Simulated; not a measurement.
# S10Tl2Ti2P2, PBE: a self-consistent calculation at fixed positions

Program: an electronic-structure code (development build), plane waves with its own PAW datasets. The cell is a crystal's, with a point defect. It was generated, and needn't be a real material.

## Input

Lengths are in Å, energies in eV and positions fractional. Keys for the starting density, mixing and convergence are left out.

```yaml
crystal:
  lattice:
    - [6.194, -0.068544, 0.033564]
    - [-0.312755, 6.983773, 0.016045]
    - [-1.115724, -2.507914, 8.612701]
  atoms:
    - { symbol: S, position: [0.277304, 0.313935, 0.555465] }
    - { symbol: Tl, position: [0.701426, 0.69878, 0.457148] }
    - { symbol: Ti, position: [0.529205, 0.294422, 0.024627] }
    - { symbol: Ti, position: [0.498201, 0.726679, 0.000177] }
    - { symbol: P, position: [0.720745, 0.115613, 0.279404] }
    - { symbol: P, position: [0.28381, 0.895295, 0.72547] }
    - { symbol: S, position: [0.41107, 0.075754, 0.186318] }
    - { symbol: S, position: [0.606305, 0.941129, 0.811078] }
    - { symbol: S, position: [0.339288, 0.530098, 0.144237] }
    - { symbol: S, position: [0.654339, 0.437326, 0.882536] }
    - { symbol: S, position: [0.840774, 0.319982, 0.183092] }
    - { symbol: Tl, position: [0.165801, 0.710117, 0.835118] }
    - { symbol: S, position: [0.15179, 0.184039, 0.832648] }
    - { symbol: S, position: [0.830837, 0.838024, 0.166011] }
    - { symbol: S, position: [0.752171, 0.184187, 0.509131] }
    - { symbol: S, position: [0.196396, 0.826043, 0.494747] }
kpoints:
  mp_grid: { grid: [3, 3, 2], shift: [0.5, 0.0, 0.5] }
magnetization:
  spin_polarized: false
scf:
  occupations: { method: fermi_dirac }
  lower_state_search: "off"
hamiltonian:
  pseudopotentials: { kind: paw }
  xc: pbe
basis:
  ecutwfc: 420
```

## Result

- Free energy: -38419.4989 eV per cell, -2401.2187 eV per atom (its zero depends on the PAW datasets)
- Energy extrapolated to zero smearing: -38419.3583 eV per cell
- Valence electrons: 120
- k-points at the start of the run: 9
- Spin: not polarised

Electrons near each atom are the smooth valence density's integral over a sphere (radii in Å: S 1.32, Tl 1.40, Ti 1.40, P 1.39). The spheres may overlap, only waves up to 11 Å⁻¹ are summed, and the values aren't ionic charges.

| Atom | Electrons |
|---|---|
| S 1 | 4.84 |
| Tl 2 | 11.13 |
| Ti 3 | 11.66 |
| Ti 4 | 11.20 |
| P 5 | 5.79 |
| P 6 | 5.97 |
| S 7 | 5.56 |
| S 8 | 5.45 |
| S 9 | 5.38 |
| S 10 | 5.55 |
| S 11 | 5.58 |
| Tl 12 | 11.81 |
| S 13 | 5.18 |
| S 14 | 5.40 |
| S 15 | 5.35 |
| S 16 | 5.34 |

Long-wave Fourier components of the smooth valence density, as its integral over the cell times exp(-iG·r), in electrons:

| h k l | d, Å | Re | Im |
|---|---|---|---|
| 0 0 1 | 8.625 | 18.3 | 1.74 |
| 0 1 0 | 6.704 | -0.25 | 10.1 |
| 0 1 -1 | 6.194 | 1.47 | -3.68 |
| 1 0 0 | 6.128 | -24.5 | 2.74 |
| 1 0 -1 | 5.349 | -35.7 | -11.0 |
| 1 -1 0 | 4.743 | -2.62 | -1.87 |
| 1 0 1 | 4.704 | 0.31 | -1.11 |
| 0 1 1 | 4.698 | -14.2 | -1.54 |
| 1 1 -1 | 4.386 | 7.44 | -0.27 |
| 1 1 0 | 4.332 | 8.22 | 1.47 |
| 1 -1 1 | 4.327 | -2.49 | -6.65 |
| 0 0 2 | 4.312 | 14.2 | 4.28 |
| 0 1 -2 | 4.197 | 0.94 | 4.31 |
| 1 -1 -1 | 4.003 | -8.08 | 5.09 |

This state isn't known to be the ground state.
